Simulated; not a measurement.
# Mg2Ti4O10, PBE: a self-consistent calculation at fixed positions

Program: an electronic-structure code (development build), plane waves with its own PAW datasets. The cell is disordered. It was generated, and needn't be a real material.

## Input

Lengths are in Å, energies in eV and positions fractional. Keys for the starting density, mixing and convergence are left out.

```yaml
crystal:
  lattice:
    - [4.422224, 1.636177, 2.033878]
    - [0.081363, 6.437161, -0.986728]
    - [-4.2286, -1.809872, 4.719032]
  atoms:
    - { symbol: Mg, position: [0.164079, 0.246381, 0.368056] }
    - { symbol: Mg, position: [0.863138, 0.74813, 0.360847] }
    - { symbol: Ti, position: [0.917099, 0.400117, 0.729567] }
    - { symbol: Ti, position: [0.482851, 0.785085, 0.671457] }
    - { symbol: Ti, position: [0.973127, 0.025795, 0.891971] }
    - { symbol: Ti, position: [0.327694, 0.503894, 0.186054] }
    - { symbol: O, position: [0.442036, 0.597744, 0.921431] }
    - { symbol: O, position: [0.103919, 0.656032, 0.674882] }
    - { symbol: O, position: [0.599954, 0.242631, 0.374457] }
    - { symbol: O, position: [0.571681, 0.853256, 0.064539] }
    - { symbol: O, position: [0.427895, 0.915644, 0.370737] }
    - { symbol: O, position: [0.104642, 0.036385, 0.539812] }
    - { symbol: O, position: [0.773438, 0.360588, 0.12702] }
    - { symbol: O, position: [0.551307, 0.312663, 0.798984] }
    - { symbol: O, position: [0.480735, 0.154434, 0.926749] }
    - { symbol: O, position: [0.914646, 0.740047, 0.036335] }
kpoints:
  mp_grid: { grid: [4, 3, 3], shift: [0.5, 0.5, 0.5] }
magnetization:
  spin_polarized: false
scf:
  occupations: { method: fermi_dirac }
  lower_state_search: "off"
hamiltonian:
  pseudopotentials: { kind: paw }
  xc: pbe
basis:
  ecutwfc: 420
```

## Result

- Free energy: -19505.1556 eV per cell, -1219.0722 eV per atom (its zero depends on the PAW datasets)
- Energy extrapolated to zero smearing: -19504.9276 eV per cell
- Valence electrons: 128
- k-points at the start of the run: 18
- Spin: not polarised

Electrons near each atom are the smooth valence density's integral over a sphere (radii in Å: Mg 1.40, Ti 1.40, O 0.95). The spheres may overlap, only waves up to 11 Å⁻¹ are summed, and the values aren't ionic charges.

| Atom | Electrons |
|---|---|
| Mg 1 | 9.07 |
| Mg 2 | 9.15 |
| Ti 3 | 10.60 |
| Ti 4 | 10.64 |
| Ti 5 | 10.50 |
| Ti 6 | 10.62 |
| O 7 | 5.43 |
| O 8 | 5.54 |
| O 9 | 5.43 |
| O 10 | 5.41 |
| O 11 | 5.47 |
| O 12 | 5.52 |
| O 13 | 5.50 |
| O 14 | 5.45 |
| O 15 | 5.43 |
| O 16 | 5.51 |

Long-wave Fourier components of the smooth valence density, as its integral over the cell times exp(-iG·r), in electrons:

| h k l | d, Å | Re | Im |
|---|---|---|---|
| 0 1 0 | 5.937 | -2.62 | 2.29 |
| 0 0 1 | 5.822 | 4.15 | 3.87 |
| 0 1 -1 | 5.061 | -3.55 | -2.58 |
| 1 0 0 | 4.745 | -1.90 | -0.11 |
| 1 1 -1 | 4.372 | -0.37 | 0.28 |
| 1 0 -1 | 4.333 | -3.53 | 4.65 |
| 1 1 0 | 4.007 | 0.03 | -2.43 |
| 0 1 1 | 3.610 | -6.39 | 2.11 |
| 1 -1 0 | 3.465 | 2.53 | 2.74 |
| 1 0 1 | 3.252 | -8.88 | 11.8 |
| 1 1 -2 | 3.141 | 8.49 | 4.02 |
| 0 2 -1 | 3.081 | 8.51 | -7.45 |
| 1 2 -1 | 3.042 | 9.47 | -13.5 |
| 0 1 -2 | 3.033 | 3.89 | -10.6 |

This state isn't known to be the ground state.
